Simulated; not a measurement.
# Au5Eu, a composed functional: a self-consistent calculation at fixed positions

Program: an electronic-structure code (development build), plane waves with its own PAW datasets. The cell is strained, with displaced atoms. It was generated, and needn't be a real material.

## Input

Lengths are in Å, energies in eV and positions fractional. Keys for the starting density, mixing and convergence are left out.

```yaml
crystal:
  lattice:
    - [5.444096, -0.022814, -0.035319]
    - [-2.741806, 4.755515, 0.055571]
    - [-0.028979, 0.035917, 4.450048]
  atoms:
    - { symbol: Au, position: [0.328812, 0.660738, 0.023948] }
    - { symbol: Au, position: [0.64038, 0.320594, 0.00314] }
    - { symbol: Eu, position: [0.004648, 0.995477, 0.001643] }
    - { symbol: Au, position: [0.484872, 0.981334, 0.476922] }
    - { symbol: Au, position: [0.508829, 0.503611, 0.493001] }
    - { symbol: Au, position: [0.99102, 0.49651, 0.470723] }
kpoints:
  mp_grid: { grid: [4, 4, 4], shift: [0.5, 0.5, 0.0] }
magnetization:
  spin_polarized: false
scf:
  occupations: { method: fermi_dirac }
  lower_state_search: "off"
hamiltonian:
  pseudopotentials: { kind: paw }
  xc: { exchange: { rpw86: 0.28, slater: 0.72 }, correlation: pbesol }
basis:
  ecutwfc: 420
```

## Result

- Free energy: -73174.3110 eV per cell, -12195.7185 eV per atom (its zero depends on the PAW datasets)
- Energy extrapolated to zero smearing: -73173.8311 eV per cell
- Valence electrons: 112
- k-points at the start of the run: 32
- Spin: not polarised

Electrons near each atom are the smooth valence density's integral over a sphere (radii in Å: Au 1.40, Eu 1.40). The spheres may overlap, only waves up to 11 Å⁻¹ are summed, and the values aren't ionic charges.

| Atom | Electrons |
|---|---|
| Au 1 | 18.10 |
| Au 2 | 18.05 |
| Eu 3 | 14.68 |
| Au 4 | 18.08 |
| Au 5 | 18.08 |
| Au 6 | 18.07 |

Long-wave Fourier components of the smooth valence density, as the integral over the cell of the density times exp(-iG·r), in electrons:

| h k l | d, Å | Re | Im |
|---|---|---|---|
| 0 1 0 | 4.744 | -17.5 | 1.32 |
| 1 -1 0 | 4.738 | -16.7 | -2.00 |
| 1 0 0 | 4.705 | -19.6 | -1.79 |
| 0 0 1 | 4.449 | -2.13 | -8.26 |
| 1 -1 -1 | 3.275 | 9.73 | -5.08 |
| 0 1 1 | 3.271 | 12.4 | 0.03 |
| 1 0 -1 | 3.238 | 10.4 | -2.73 |
| 1 0 1 | 3.228 | 7.44 | -0.75 |
| 0 1 -1 | 3.220 | 9.21 | -4.00 |
| 1 -1 1 | 3.213 | 12.2 | 3.82 |
| 1 -2 0 | 2.744 | 19.5 | 0.53 |
| 1 1 0 | 2.725 | 19.2 | -0.63 |
| 2 -1 0 | 2.722 | 18.9 | 2.83 |
| 0 2 0 | 2.372 | 24.7 | 1.37 |

This state isn't known to be the ground state. Spin polarisation was switched off, and a magnetic state may lie much lower.
